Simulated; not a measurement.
# Ni2C2O6, PBE +U: a self-consistent calculation at fixed positions

Program: an electronic-structure code (development build), plane waves with its own PAW datasets. The cell is strained, with displaced atoms. It was generated, and needn't be a real material.

## Input

Lengths are in Å, energies in eV and positions fractional. Keys for the starting density, mixing and convergence are left out.

```yaml
crystal:
  lattice:
    - [2.250612, 3.920677, -9.0e-06]
    - [-2.274269, 3.934335, -0.001676]
    - [-2.264604, 1.314956, 4.825858]
  atoms:
    - { symbol: Ni, position: [0.0118, 0.989016, 0.999171] }
    - { symbol: Ni, position: [0.49005, 0.007032, 0.509914] }
    - { symbol: C, position: [0.222605, 0.51734, 0.726519] }
    - { symbol: C, position: [0.75714, 0.48988, 0.27182] }
    - { symbol: O, position: [0.548213, 0.229149, 0.758124] }
    - { symbol: O, position: [0.241249, 0.775441, 0.741074] }
    - { symbol: O, position: [0.986612, 0.490707, 0.754399] }
    - { symbol: O, position: [0.460164, 0.80829, 0.234423] }
    - { symbol: O, position: [0.72543, 0.232859, 0.272025] }
    - { symbol: O, position: [0.012395, 0.533866, 0.258837] }
kpoints:
  mp_grid: { grid: [5, 5, 4], shift: [0.0, 0.0, 0.5] }
magnetization:
  spin_polarized: true
scf:
  occupations: { method: fermi_dirac, width: 0.0242 }
hamiltonian:
  pseudopotentials: { kind: paw }
  xc: pbe
  hubbard:
    projectors: all-electron-ortho-atomic
    sites: [{ species: Ni, l: d, u_eff: 6.35 }]
basis:
  ecutwfc: 420
```

## Result

- Free energy: -15578.1169 eV per cell, -1557.8117 eV per atom (its zero depends on the PAW datasets)
- Energy extrapolated to zero smearing: -15578.1169 eV per cell
- Valence electrons: 80
- k-points at the start of the run: 50
- Spin: collinear
- Total spin moment of the cell: about 0.0 μB

Electrons near each atom are the smooth valence density's integral over a sphere (radii in Å: Ni 1.38, C 1.06, O 0.95). The spheres may overlap, only waves up to 11 Å⁻¹ are summed, and the values aren't ionic charges. The spin moments are the program's own, from other spheres that don't overlap.

| Atom | Electrons | Spin moment, μB |
|---|---|---|
| Ni 1 | 17.72 | -1.69 |
| Ni 2 | 17.60 | 1.69 |
| C 3 | 6.66 | 0.00 |
| C 4 | 6.11 | 0.00 |
| O 5 | 5.97 | 0.01 |
| O 6 | 6.09 | 0.00 |
| O 7 | 6.26 | 0.00 |
| O 8 | 5.99 | 0.00 |
| O 9 | 6.06 | 0.00 |
| O 10 | 6.05 | 0.01 |

Long-wave Fourier components of the smooth valence density, as the integral over the cell of the density times exp(-iG·r), in electrons:

| h k l | d, Å | Re | Im |
|---|---|---|---|
| 0 0 1 | 4.827 | -1.19 | 1.14 |
| 0 1 1 | 3.793 | 1.66 | 2.23 |
| 1 1 0 | 3.791 | 0.27 | 1.14 |
| 1 0 0 | 3.776 | 0.27 | -1.77 |
| 0 1 0 | 3.456 | 18.0 | 0.89 |
| 1 1 1 | 3.452 | 17.3 | 0.13 |
| 1 0 -1 | 3.440 | 16.8 | -1.07 |
| 1 1 -1 | 2.662 | 32.8 | -0.56 |
| 0 1 2 | 2.662 | 36.1 | -2.47 |
| 1 0 1 | 2.657 | 33.1 | -0.07 |
| 0 0 2 | 2.413 | -1.60 | -0.51 |
| 0 1 -1 | 2.333 | -0.01 | 1.69 |
| 1 1 2 | 2.330 | -0.63 | 0.38 |
| 1 0 -2 | 2.327 | 2.28 | -3.95 |

This state isn't known to be the ground state.
